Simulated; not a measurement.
# B2I2O2, a composed functional: a self-consistent calculation at fixed positions

Program: an electronic-structure code (development build), plane waves with its own PAW datasets. The cell is a known structure type with other elements put in, at an estimated volume, with no exact symmetry. It was generated, and needn't be a real material.

## Input

Lengths are in Å, energies in eV and positions fractional. Keys for the starting density, mixing and convergence are left out.

```yaml
crystal:
  lattice:
    - [3.42828453, -0.00039978, -0.00053671]
    - [-0.00039978, 3.41734046, -0.00429867]
    - [-0.00127731, -0.01023645, 8.15715039]
  atoms:
    - { symbol: B, position: [0.744598, 0.725994, 0.38286] }
    - { symbol: B, position: [0.279699, 0.253559, 0.618547] }
    - { symbol: I, position: [0.246204, 0.264528, 0.17277] }
    - { symbol: I, position: [0.779099, 0.741082, 0.830406] }
    - { symbol: O, position: [0.736401, 0.250677, 0.514874] }
    - { symbol: O, position: [0.227794, 0.775092, 0.487708] }
kpoints:
  mp_grid: { grid: [5, 5, 3], shift: [0.0, 0.0, 0.0] }
magnetization:
  spin_polarized: false
scf:
  occupations: { method: fermi_dirac, width: 0.0449 }
  lower_state_search: "off"
hamiltonian:
  pseudopotentials: { kind: paw }
  xc: { exchange: { b88: 0.43, pbe: 0.57 }, correlation: lda }
basis:
  ecutwfc: 420
```

## Result

- Free energy: -16628.4206 eV per cell, -2771.4034 eV per atom (its zero depends on the PAW datasets)
- Energy extrapolated to zero smearing: -16628.4084 eV per cell
- Valence electrons: 52
- k-points at the start of the run: 38
- Spin: not polarised

Electrons near each atom are the smooth valence density's integral over a sphere (radii in Å: B 1.15, I 1.40, O 0.95). The spheres may overlap, only waves up to 11 Å⁻¹ are summed, and the values aren't ionic charges.

| Atom | Electrons |
|---|---|
| B 1 | 2.16 |
| B 2 | 2.20 |
| I 3 | 15.04 |
| I 4 | 15.04 |
| O 5 | 5.58 |
| O 6 | 5.56 |

Long-wave Fourier components of the smooth valence density, as its integral over the cell times exp(-iG·r), in electrons:

| h k l | d, Å | Re | Im |
|---|---|---|---|
| 0 0 1 | 8.157 | -0.47 | -0.04 |
| 0 0 2 | 4.079 | -3.41 | 0.11 |
| 1 0 0 | 3.428 | 2.25 | -0.13 |
| 0 1 0 | 3.417 | -1.19 | -0.05 |
| 1 0 -1 | 3.161 | 18.5 | -1.21 |
| 1 0 1 | 3.160 | -16.5 | 1.32 |
| 0 1 -1 | 3.155 | 14.8 | -0.13 |
| 0 1 1 | 3.149 | -17.3 | 0.64 |
| 0 0 3 | 2.719 | -25.1 | 0.73 |
| 1 0 -2 | 2.625 | 14.3 | -1.06 |
| 1 0 2 | 2.624 | -15.9 | 1.85 |
| 0 1 -2 | 2.623 | 19.2 | 0.01 |
| 0 1 2 | 2.616 | -16.5 | 0.52 |
| 1 -1 0 | 2.421 | 10.2 | -2.64 |

This state isn't known to be the ground state.
